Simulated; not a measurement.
# Sr3Bi2, PBEsol: a self-consistent calculation at fixed positions

Program: an electronic-structure code (development build), plane waves with its own PAW datasets. The cell is a crystal's, with a point defect. It was generated, and needn't be a real material.

## Input

Lengths are in Å, energies in eV and positions fractional. Keys for the starting density, mixing and convergence are left out.

```yaml
crystal:
  lattice:
    - [0.00179, 4.870226, 0.084554]
    - [4.738067, 0.00179, 0.058434]
    - [2.266824, 2.286816, -9.064828]
  atoms:
    - { symbol: Sr, position: [0.489462, 0.030041, 0.99325] }
    - { symbol: Sr, position: [0.055196, 0.505524, 0.006276] }
    - { symbol: Sr, position: [0.746537, 0.649123, 0.651079] }
    - { symbol: Bi, position: [0.137156, 0.140869, 0.743511] }
    - { symbol: Bi, position: [0.89801, 0.829049, 0.27468] }
kpoints:
  mp_grid: { grid: [4, 4, 2], shift: [0.5, 0.0, 0.0] }
magnetization:
  spin_polarized: false
scf:
  occupations: { method: gaussian, width: 0.2957 }
  lower_state_search: "off"
hamiltonian:
  pseudopotentials: { kind: paw }
  xc: pbesol
basis:
  ecutwfc: 420
```

## Result

- Free energy: -34962.1283 eV per cell, -6992.4257 eV per atom (its zero depends on the PAW datasets)
- Energy extrapolated to zero smearing: -34962.0391 eV per cell
- Valence electrons: 60
- k-points at the start of the run: 16
- Spin: not polarised

Electrons near each atom are the smooth valence density's integral over a sphere (radii in Å: Sr 1.40, Bi 1.40). The spheres may overlap, only waves up to 11 Å⁻¹ are summed, and the values aren't ionic charges.

| Atom | Electrons |
|---|---|
| Sr 1 | 8.13 |
| Sr 2 | 8.13 |
| Sr 3 | 8.01 |
| Bi 4 | 13.03 |
| Bi 5 | 12.85 |

Long-wave Fourier components of the smooth valence density, as its integral over the cell times exp(-iG·r), in electrons:

| h k l | d, Å | Re | Im |
|---|---|---|---|
| 0 0 1 | 9.130 | 9.94 | 7.40 |
| 1 0 0 | 4.744 | 16.1 | 2.10 |
| 1 0 1 | 4.665 | 7.74 | -9.56 |
| 0 1 0 | 4.612 | 8.41 | 5.46 |
| 0 0 2 | 4.565 | -10.6 | -3.63 |
| 0 1 1 | 4.559 | 15.2 | -6.06 |
| 1 0 -1 | 3.866 | -10.3 | -4.54 |
| 0 1 -1 | 3.782 | -11.4 | -3.87 |
| 1 0 2 | 3.741 | -11.0 | -1.35 |
| 0 1 2 | 3.696 | -8.05 | 2.06 |
| 1 1 1 | 3.395 | 12.9 | -0.30 |
| 1 -1 0 | 3.395 | 11.4 | -6.28 |
| 1 1 0 | 3.225 | -16.2 | -0.59 |
| 1 -1 -1 | 3.189 | -12.0 | -1.68 |

This state isn't known to be the ground state.
